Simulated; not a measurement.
# C2S2Er2Cu2, PBE: a self-consistent calculation at fixed positions

Program: an electronic-structure code (development build), plane waves with its own PAW datasets. The cell is a known structure type with other elements put in, at an estimated volume. It was generated, and needn't be a real material.

## Input

Lengths are in Å, energies in eV and positions fractional. Keys for the starting density, mixing and convergence are left out.

```yaml
crystal:
  lattice:
    - [3.86764922, 0.0, 0.0]
    - [0.0, 3.86764922, 0.0]
    - [0.0, 0.0, 8.24333512]
  atoms:
    - { symbol: C, position: [0.25, 0.75, 0.0] }
    - { symbol: C, position: [0.75, 0.25, 0.0] }
    - { symbol: S, position: [0.25, 0.25, 0.661] }
    - { symbol: S, position: [0.75, 0.75, 0.339] }
    - { symbol: Er, position: [0.25, 0.25, 0.1478], spin: 3.0 }
    - { symbol: Er, position: [0.75, 0.75, 0.8522], spin: -3.0 }
    - { symbol: Cu, position: [0.25, 0.75, 0.5], spin: 1.0 }
    - { symbol: Cu, position: [0.75, 0.25, 0.5], spin: -1.0 }
kpoints:
  mp_grid: { grid: [5, 5, 3], shift: [0.5, 0.5, 0.5] }
magnetization:
  spin_polarized: true
scf:
  occupations: { method: methfessel_paxton, width: 0.032 }
hamiltonian:
  pseudopotentials: { kind: paw }
  xc: pbe
basis:
  ecutwfc: 420
```

## Result

- Free energy: -39730.5594 eV per cell, -4966.3199 eV per atom (its zero depends on the PAW datasets)
- Energy extrapolated to zero smearing: -39730.5592 eV per cell
- Valence electrons: 102
- k-points at the start of the run: 38 (the crystal's symmetry wasn't imposed)
- Spin: collinear
- Total spin moment of the cell: about 0.0 μB

Electrons near each atom are the smooth valence density's integral over a sphere (radii in Å: C 1.06, S 1.32, Er 1.40, Cu 1.40). The spheres may overlap, only waves up to 11 Å⁻¹ are summed, and the values aren't ionic charges. The spin moments are the program's own, from other spheres that don't overlap.

| Atom | Electrons | Spin moment, μB |
|---|---|---|
| C 1 | 3.62 | 0.01 |
| C 2 | 3.62 | -0.01 |
| S 3 | 5.45 | -0.01 |
| S 4 | 5.45 | 0.01 |
| Er 5 | 20.14 | 2.67 |
| Er 6 | 20.14 | -2.67 |
| Cu 7 | 18.80 | 0.00 |
| Cu 8 | 18.80 | 0.00 |

Long-wave Fourier components of the smooth valence density, as its integral over the cell times exp(-iG·r), in electrons:

| h k l | d, Å | Re | Im |
|---|---|---|---|
| 0 0 1 | 8.243 | -10.0 | 0.00 |
| 0 0 2 | 4.122 | 25.8 | 0.00 |
| 0 1 1 | 3.501 | -19.7 | 0.00 |
| 0 1 -1 | 3.501 | 19.7 | 0.00 |
| 1 0 1 | 3.501 | -19.7 | 0.00 |
| 1 0 -1 | 3.501 | 19.7 | 0.00 |
| 0 1 2 | 2.820 | -30.8 | 0.00 |
| 0 1 -2 | 2.820 | 30.8 | 0.00 |
| 1 0 2 | 2.820 | -30.8 | 0.00 |
| 1 0 -2 | 2.820 | 30.8 | 0.00 |
| 0 0 3 | 2.748 | -45.0 | 0.00 |
| 1 1 0 | 2.735 | 0.68 | 0.00 |
| 1 -1 0 | 2.735 | -0.68 | 0.00 |
| 1 1 1 | 2.596 | -36.6 | 0.00 |

This state isn't known to be the ground state. An open f shell has many self-consistent states, and a run often ends in a higher one.
